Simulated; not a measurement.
# P2TlSbO8, PBE: a self-consistent calculation at fixed positions

Program: an electronic-structure code (development build), plane waves with its own PAW datasets. The cell is a crystal's, with a point defect. It was generated, and needn't be a real material.

## Input

Lengths are in Å, energies in eV and positions fractional. Keys for the starting density, mixing and convergence are left out.

```yaml
crystal:
  lattice:
    - [2.613114, 3.9133, -0.023]
    - [2.610101, -3.911271, -0.006189]
    - [0.038257, 0.01484, -6.853357]
  atoms:
    - { symbol: P, position: [0.374397, 0.651944, 0.768868] }
    - { symbol: P, position: [0.630475, 0.362316, 0.257468] }
    - { symbol: Tl, position: [0.981576, 0.991155, 0.99261] }
    - { symbol: Sb, position: [0.983496, 0.001913, 0.501268] }
    - { symbol: O, position: [0.71176, 0.733589, 0.749013] }
    - { symbol: O, position: [0.258962, 0.176534, 0.260683] }
    - { symbol: O, position: [0.769255, 0.687045, 0.252412] }
    - { symbol: O, position: [0.225859, 0.283606, 0.739235] }
    - { symbol: O, position: [0.247376, 0.758559, 0.940612] }
    - { symbol: O, position: [0.762783, 0.248958, 0.414004] }
    - { symbol: O, position: [0.744032, 0.229898, 0.090214] }
    - { symbol: O, position: [0.260556, 0.771461, 0.566958] }
kpoints:
  mp_grid: { grid: [4, 4, 3], shift: [0.0, 0.5, 0.5] }
magnetization:
  spin_polarized: false
scf:
  occupations: { method: fermi_dirac }
  lower_state_search: "off"
hamiltonian:
  pseudopotentials: { kind: paw }
  xc: pbe
total_charge: -2
basis:
  ecutwfc: 420
```

## Result

- Free energy: -23950.7708 eV per cell, -1995.8976 eV per atom (its zero depends on the PAW datasets)
- Energy extrapolated to zero smearing: -23950.7536 eV per cell
- Valence electrons: 88
- k-points at the start of the run: 24
- Spin: not polarised

Electrons near each atom are the smooth valence density's integral over a sphere (radii in Å: P 1.39, Tl 1.40, Sb 1.40, O 0.95). The spheres may overlap, only waves up to 11 Å⁻¹ are summed, and the values aren't ionic charges.

| Atom | Electrons |
|---|---|
| P 1 | 9.64 |
| P 2 | 11.09 |
| Tl 3 | 12.11 |
| Sb 4 | 13.77 |
| O 5 | 6.07 |
| O 6 | 5.95 |
| O 7 | 6.14 |
| O 8 | 5.94 |
| O 9 | 6.05 |
| O 10 | 6.19 |
| O 11 | 6.10 |
| O 12 | 5.90 |

Long-wave Fourier components of the smooth valence density, as its integral over the cell times exp(-iG·r), in electrons:

| h k l | d, Å | Re | Im |
|---|---|---|---|
| 0 0 1 | 6.853 | -2.41 | -0.99 |
| 1 0 0 | 4.346 | 16.3 | 2.24 |
| 0 1 0 | 4.343 | 17.4 | 0.71 |
| 1 -1 0 | 3.912 | 16.8 | -0.62 |
| 1 0 1 | 3.689 | 10.4 | -0.49 |
| 0 1 1 | 3.680 | -14.5 | 0.35 |
| 0 1 -1 | 3.657 | 10.7 | 2.71 |
| 1 0 -1 | 3.651 | -14.5 | 0.56 |
| 0 0 2 | 3.426 | 5.69 | 0.84 |
| 1 -1 1 | 3.404 | -12.9 | 2.43 |
| 1 -1 -1 | 3.391 | 7.85 | -2.91 |
| 1 0 2 | 2.706 | 15.8 | 0.15 |
| 0 1 2 | 2.699 | 17.5 | 1.84 |
| 0 1 -2 | 2.681 | 17.6 | 2.28 |

This state isn't known to be the ground state.
